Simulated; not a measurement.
# Te6FeTi, LDA with spin-orbit coupling: a self-consistent calculation at fixed positions

Program: an electronic-structure code (development build), plane waves with its own PAW datasets. The cell is a known structure type with other elements put in, then strained and with its atoms displaced. It was generated, and needn't be a real material.

## Input

Lengths are in Å, energies in eV and positions fractional. Keys for the starting density, mixing and convergence are left out.

```yaml
crystal:
  lattice:
    - [7.049085, 0.027574, 0.001342]
    - [-3.500663, 6.105405, -0.006781]
    - [-3.515398, 2.019718, 6.192041]
  atoms:
    - { symbol: Te, position: [0.38692, 0.971935, 0.205205] }
    - { symbol: Te, position: [0.05316, 0.211588, 0.218253] }
    - { symbol: Te, position: [0.790087, 0.632684, 0.220253] }
    - { symbol: Te, position: [0.590522, 0.016059, 0.784823] }
    - { symbol: Te, position: [0.971574, 0.787767, 0.788467] }
    - { symbol: Te, position: [0.212157, 0.408496, 0.789774] }
    - { symbol: Fe, position: [0.998497, 0.023739, 0.991406] }
    - { symbol: Ti, position: [0.497993, 0.49503, 0.506957] }
kpoints:
  mp_grid: { grid: [3, 3, 3], shift: [0.0, 0.5, 0.0] }
magnetization:
  noncollinear: true
  spin_orbit: true
scf:
  occupations: { method: fermi_dirac }
hamiltonian:
  pseudopotentials: { kind: paw_fr }
  xc: lda
basis:
  ecutwfc: 420
```

## Result

- Free energy: -47846.7455 eV per cell, -5980.8432 eV per atom (its zero depends on the PAW datasets)
- Energy extrapolated to zero smearing: -47846.5578 eV per cell
- Valence electrons: 124
- k-points at the start of the run: 14
- Spin: spinor wavefunctions, with every site's spin moment under 0.01 μB

Electrons near each atom are the smooth valence density's integral over a sphere (radii in Å: Te 1.40, Fe 1.40, Ti 1.40). The spheres may overlap, only waves up to 11 Å⁻¹ are summed, and the values aren't ionic charges.

| Atom | Electrons |
|---|---|
| Te 1 | 13.97 |
| Te 2 | 14.03 |
| Te 3 | 13.97 |
| Te 4 | 13.98 |
| Te 5 | 13.95 |
| Te 6 | 13.99 |
| Fe 7 | 16.17 |
| Ti 8 | 10.33 |

Long-wave Fourier components of the smooth valence density, as its integral over the cell times exp(-iG·r), in electrons:

| h k l | d, Å | Re | Im |
|---|---|---|---|
| 0 0 1 | 6.195 | 23.2 | 1.15 |
| 1 0 0 | 5.819 | 15.4 | -3.59 |
| 0 1 0 | 5.816 | 17.0 | 1.22 |
| 1 -1 -1 | 5.783 | 16.6 | 6.48 |
| 1 0 -1 | 5.118 | 22.2 | -0.96 |
| 0 1 1 | 5.106 | 22.1 | -2.26 |
| 1 -1 0 | 5.095 | 24.5 | 1.71 |
| 0 1 -1 | 3.704 | 27.6 | 0.24 |
| 1 0 1 | 3.701 | 25.1 | -1.93 |
| 1 -1 -2 | 3.691 | 24.7 | 1.12 |
| 1 1 0 | 3.543 | -12.1 | -0.67 |
| 2 -1 -1 | 3.525 | -7.73 | 2.13 |
| 1 -2 -1 | 3.519 | -6.69 | 0.60 |
| 1 0 -2 | 3.179 | -3.58 | -1.87 |

A later search on this cell and these settings reached a lower state, so the state above isn't the ground state.
